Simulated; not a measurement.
# Sn3Y, PBEsol: a self-consistent calculation at fixed positions

Program: an electronic-structure code (development build), plane waves with its own PAW datasets. The cell is strained, with displaced atoms. It was generated, and needn't be a real material.

## Input

Lengths are in Å, energies in eV and positions fractional. Keys for the starting density, mixing and convergence are left out.

```yaml
crystal:
  lattice:
    - [4.776615, 0.04761, -0.030643]
    - [0.04761, 4.600606, 0.062031]
    - [-0.030643, 0.062031, 4.578005]
  atoms:
    - { symbol: Sn, position: [0.0267, 0.497943, 0.564627] }
    - { symbol: Sn, position: [0.458921, 0.038209, 0.472639] }
    - { symbol: Sn, position: [0.452419, 0.523252, 0.988807] }
    - { symbol: "Y", position: [0.992753, 0.013712, 0.971866] }
kpoints:
  mp_grid: { grid: [4, 4, 4], shift: [0.0, 0.5, 0.5] }
magnetization:
  spin_polarized: false
scf:
  occupations: { method: fermi_dirac }
  lower_state_search: "off"
hamiltonian:
  pseudopotentials: { kind: paw }
  xc: pbesol
basis:
  ecutwfc: 420
```

## Result

- Free energy: -21645.7349 eV per cell, -5411.4337 eV per atom (its zero depends on the PAW datasets)
- Energy extrapolated to zero smearing: -21645.7000 eV per cell
- Valence electrons: 53
- k-points at the start of the run: 32
- Spin: not polarised

Electrons near each atom are the smooth valence density's integral over a sphere (radii in Å: Sn 1.40, Y 1.40). The spheres may overlap, only waves up to 11 Å⁻¹ are summed, and the values aren't ionic charges.

| Atom | Electrons |
|---|---|
| Sn 1 | 12.37 |
| Sn 2 | 12.28 |
| Sn 3 | 12.32 |
| Y 4 | 8.94 |

Long-wave Fourier components of the smooth valence density, as its integral over the cell times exp(-iG·r), in electrons:

| h k l | d, Å | Re | Im |
|---|---|---|---|
| 1 0 0 | 4.776 | -2.46 | -7.51 |
| 0 1 0 | 4.599 | -3.39 | -1.78 |
| 0 0 1 | 4.576 | -2.28 | 4.53 |
| 1 1 0 | 3.347 | -3.07 | 2.29 |
| 1 0 -1 | 3.327 | -2.68 | -4.19 |
| 0 1 1 | 3.289 | -3.69 | -1.55 |
| 1 0 1 | 3.282 | -2.03 | 6.51 |
| 1 -1 0 | 3.279 | -2.77 | 1.87 |
| 0 1 -1 | 3.201 | -3.11 | 7.31 |
| 1 1 1 | 2.715 | 25.4 | -0.29 |
| 1 -1 -1 | 2.702 | 25.7 | 6.49 |
| 1 1 -1 | 2.688 | 26.1 | 0.30 |
| 1 -1 1 | 2.630 | 22.0 | 5.34 |
| 2 0 0 | 2.388 | 20.9 | 5.02 |

This state isn't known to be the ground state.
